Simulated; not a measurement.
# Hg2Ce2Pb2, r2SCAN: a self-consistent calculation at fixed positions

Program: an electronic-structure code (development build), plane waves with its own PAW datasets. The cell is a known structure type with other elements put in, at an estimated volume. It was generated, and needn't be a real material.

## Input

Lengths are in Å, energies in eV and positions fractional. Keys for the starting density, mixing and convergence are left out.

```yaml
crystal:
  lattice:
    - [5.03691225, 0.0, 0.0]
    - [-2.51845613, 4.36209555, 0.0]
    - [0.0, 0.0, 7.55896063]
  atoms:
    - { symbol: Hg, position: [0.3333, 0.6667, 0.25] }
    - { symbol: Hg, position: [0.6666, 0.3333, 0.75] }
    - { symbol: Ce, position: [0.0, 0.0, 0.0] }
    - { symbol: Ce, position: [0.0, 0.0, 0.5] }
    - { symbol: Pb, position: [0.3333, 0.6667, 0.75] }
    - { symbol: Pb, position: [0.6666, 0.3333, 0.25] }
kpoints:
  mp_grid: { grid: [4, 4, 3], shift: [0.0, 0.0, 0.5] }
magnetization:
  spin_polarized: false
scf:
  occupations: { method: gaussian, width: 0.0363 }
  lower_state_search: standard
hamiltonian:
  pseudopotentials: { kind: paw }
  xc: r2scan
basis:
  ecutwfc: 500
```

## Result

- Free energy: -64678.6538 eV per cell, -10779.7756 eV per atom (its zero depends on the PAW datasets)
- Energy extrapolated to zero smearing: -64678.6507 eV per cell
- Valence electrons: 92
- k-points at the start of the run: 14
- Spin: not polarised

Electrons near each atom are the smooth valence density's integral over a sphere (radii in Å: Hg 1.40, Ce 1.40, Pb 1.40). The spheres may overlap, only waves up to 11 Å⁻¹ are summed, and the values aren't ionic charges.

| Atom | Electrons |
|---|---|
| Hg 1 | 18.68 |
| Hg 2 | 18.68 |
| Ce 3 | 9.26 |
| Ce 4 | 9.26 |
| Pb 5 | 12.17 |
| Pb 6 | 12.17 |

Long-wave Fourier components of the smooth valence density, as its integral over the cell times exp(-iG·r), in electrons:

| h k l | d, Å | Re | Im |
|---|---|---|---|
| 0 1 0 | 4.362 | -11.4 | 0.00 |
| 1 -1 0 | 4.362 | -11.5 | -0.01 |
| 1 0 0 | 4.362 | -11.5 | -0.01 |
| 0 0 2 | 3.780 | -35.4 | 0.00 |
| 0 1 1 | 3.778 | 9.45 | 0.00 |
| 0 1 -1 | 3.778 | -9.45 | 0.00 |
| 1 -1 1 | 3.778 | 9.45 | 0.00 |
| 1 -1 -1 | 3.778 | -9.45 | 0.00 |
| 1 0 1 | 3.778 | -9.45 | 0.00 |
| 1 0 -1 | 3.778 | 9.45 | 0.00 |
| 0 1 2 | 2.856 | 27.2 | 0.00 |
| 0 1 -2 | 2.856 | 27.2 | 0.00 |
| 1 0 2 | 2.856 | 27.2 | 0.01 |
| 1 0 -2 | 2.856 | 27.2 | 0.01 |

This state isn't known to be the ground state.
